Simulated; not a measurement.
# Se9, a composed functional: a self-consistent calculation at fixed positions

Program: an electronic-structure code (development build), plane waves with its own PAW datasets. The cell is a known structure type with other elements put in, at an estimated volume. It was generated, and needn't be a real material.

## Input

Lengths are in Å, energies in eV and positions fractional. Keys for the starting density, mixing and convergence are left out.

```yaml
crystal:
  lattice:
    - [3.825045, 6.625172, 0.0]
    - [-3.825045, 6.625172, 0.0]
    - [0.0, 0.0, 4.642452]
  atoms:
    - { symbol: Se, position: [0.7727, 0.534, 0.6105] }
    - { symbol: Se, position: [0.6933, 0.7727, 0.27717] }
    - { symbol: Se, position: [0.534, 0.6933, 0.94383] }
    - { symbol: Se, position: [0.3067, 0.466, 0.3895] }
    - { symbol: Se, position: [0.466, 0.2273, 0.72283] }
    - { symbol: Se, position: [0.2273, 0.3067, 0.05617] }
    - { symbol: Se, position: [0.8755, 0.1245, 0.16667] }
    - { symbol: Se, position: [0.0, 0.8755, 0.83334] }
    - { symbol: Se, position: [0.1245, 0.0, 0.5] }
kpoints:
  mp_grid: { grid: [3, 3, 4], shift: [0.0, 0.0, 0.5] }
magnetization:
  spin_polarized: false
scf:
  occupations: { method: fermi_dirac }
  lower_state_search: "off"
hamiltonian:
  pseudopotentials: { kind: paw }
  xc: { exchange: { b88: 0.7, rpbe: 0.3 }, correlation: pbe }
basis:
  ecutwfc: 420
```

## Result

- Free energy: -49306.6830 eV per cell, -5478.5203 eV per atom (its zero depends on the PAW datasets)
- Energy extrapolated to zero smearing: -49306.6829 eV per cell
- Valence electrons: 144
- k-points at the start of the run: 8
- Spin: not polarised

Electrons near each atom are the smooth valence density's integral over a sphere (radii in Å: Se 1.40). The spheres may overlap, only waves up to 11 Å⁻¹ are summed, and the values aren't ionic charges.

| Atom | Electrons |
|---|---|
| Se 1 | 15.19 |
| Se 2 | 15.19 |
| Se 3 | 15.19 |
| Se 4 | 15.19 |
| Se 5 | 15.19 |
| Se 6 | 15.19 |
| Se 7 | 15.14 |
| Se 8 | 15.14 |
| Se 9 | 15.14 |

Long-wave Fourier components of the smooth valence density, as its integral over the cell times exp(-iG·r), in electrons:

| h k l | d, Å | Re | Im |
|---|---|---|---|
| 1 0 0 | 6.625 | 0.71 | 0.00 |
| 0 1 0 | 6.625 | 0.71 | 0.00 |
| 1 1 0 | 6.625 | 0.71 | 0.00 |
| 1 -1 0 | 3.825 | 54.2 | 2.83 |
| 2 1 0 | 3.825 | 54.2 | -2.83 |
| 1 2 0 | 3.825 | 54.2 | 2.83 |
| 1 0 1 | 3.802 | -1.91 | -3.31 |
| 1 0 -1 | 3.802 | -4.22 | 7.31 |
| 0 1 1 | 3.802 | 3.83 | 0.00 |
| 0 1 -1 | 3.802 | 8.44 | 0.00 |
| 1 1 1 | 3.802 | -4.22 | 7.31 |
| 1 1 -1 | 3.802 | -1.91 | -3.31 |
| 2 0 0 | 3.313 | -6.76 | 0.00 |
| 0 2 0 | 3.313 | -6.76 | 0.00 |

This state isn't known to be the ground state.
